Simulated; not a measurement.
# IrMn3N, a composed functional: a self-consistent calculation at fixed positions

Program: an electronic-structure code (development build), plane waves with its own PAW datasets. The cell is a known structure type with other elements put in, then strained and with its atoms displaced. It was generated, and needn't be a real material.

## Input

Lengths are in Å, energies in eV and positions fractional. Keys for the starting density, mixing and convergence are left out.

```yaml
crystal:
  lattice:
    - [3.895168, 0.036101, -0.013299]
    - [0.036101, 3.89034, 0.013523]
    - [-0.013299, 0.013523, 3.873716]
  atoms:
    - { symbol: Ir, position: [0.983833, 0.99623, 0.003951] }
    - { symbol: Mn, position: [0.019683, 0.528405, 0.517997] }
    - { symbol: Mn, position: [0.502017, 0.960355, 0.535449] }
    - { symbol: Mn, position: [0.481349, 0.503024, 0.968758] }
    - { symbol: "N", position: [0.458946, 0.488319, 0.527203] }
kpoints:
  mp_grid: { grid: [5, 5, 5], shift: [0.0, 0.5, 0.0] }
magnetization:
  spin_polarized: false
scf:
  occupations: { method: fermi_dirac }
  lower_state_search: "off"
hamiltonian:
  pseudopotentials: { kind: paw }
  xc: { exchange: rpw86, correlation: pbe }
basis:
  ecutwfc: 420
```

## Result

- Free energy: -24169.4636 eV per cell, -4833.8927 eV per atom (its zero depends on the PAW datasets)
- Energy extrapolated to zero smearing: -24169.3498 eV per cell
- Valence electrons: 67
- k-points at the start of the run: 63
- Spin: not polarised

Electrons near each atom are the smooth valence density's integral over a sphere (radii in Å: Ir 1.40, Mn 1.40, N 1.02). The spheres may overlap, only waves up to 11 Å⁻¹ are summed, and the values aren't ionic charges.

| Atom | Electrons |
|---|---|
| Ir 1 | 15.88 |
| Mn 2 | 15.38 |
| Mn 3 | 15.19 |
| Mn 4 | 15.40 |
| N 5 | 5.40 |

Long-wave Fourier components of the smooth valence density, as its integral over the cell times exp(-iG·r), in electrons:

| h k l | d, Å | Re | Im |
|---|---|---|---|
| 1 0 0 | 3.895 | -3.49 | -2.48 |
| 0 1 0 | 3.890 | -3.71 | 5.32 |
| 0 0 1 | 3.874 | -3.35 | 6.69 |
| 1 1 0 | 2.778 | 2.77 | 3.80 |
| 1 0 -1 | 2.756 | 1.74 | 5.45 |
| 0 1 1 | 2.755 | 2.00 | -5.20 |
| 1 0 1 | 2.737 | 2.70 | -2.06 |
| 0 1 -1 | 2.735 | 3.43 | -1.81 |
| 1 -1 0 | 2.727 | 2.40 | 4.65 |
| 1 1 1 | 2.258 | 28.4 | -0.54 |
| 1 1 -1 | 2.257 | 28.7 | 1.08 |
| 1 -1 -1 | 2.240 | 29.3 | 0.31 |
| 1 -1 1 | 2.220 | 27.5 | -1.32 |
| 2 0 0 | 1.947 | 28.4 | 1.78 |

This state isn't known to be the ground state.
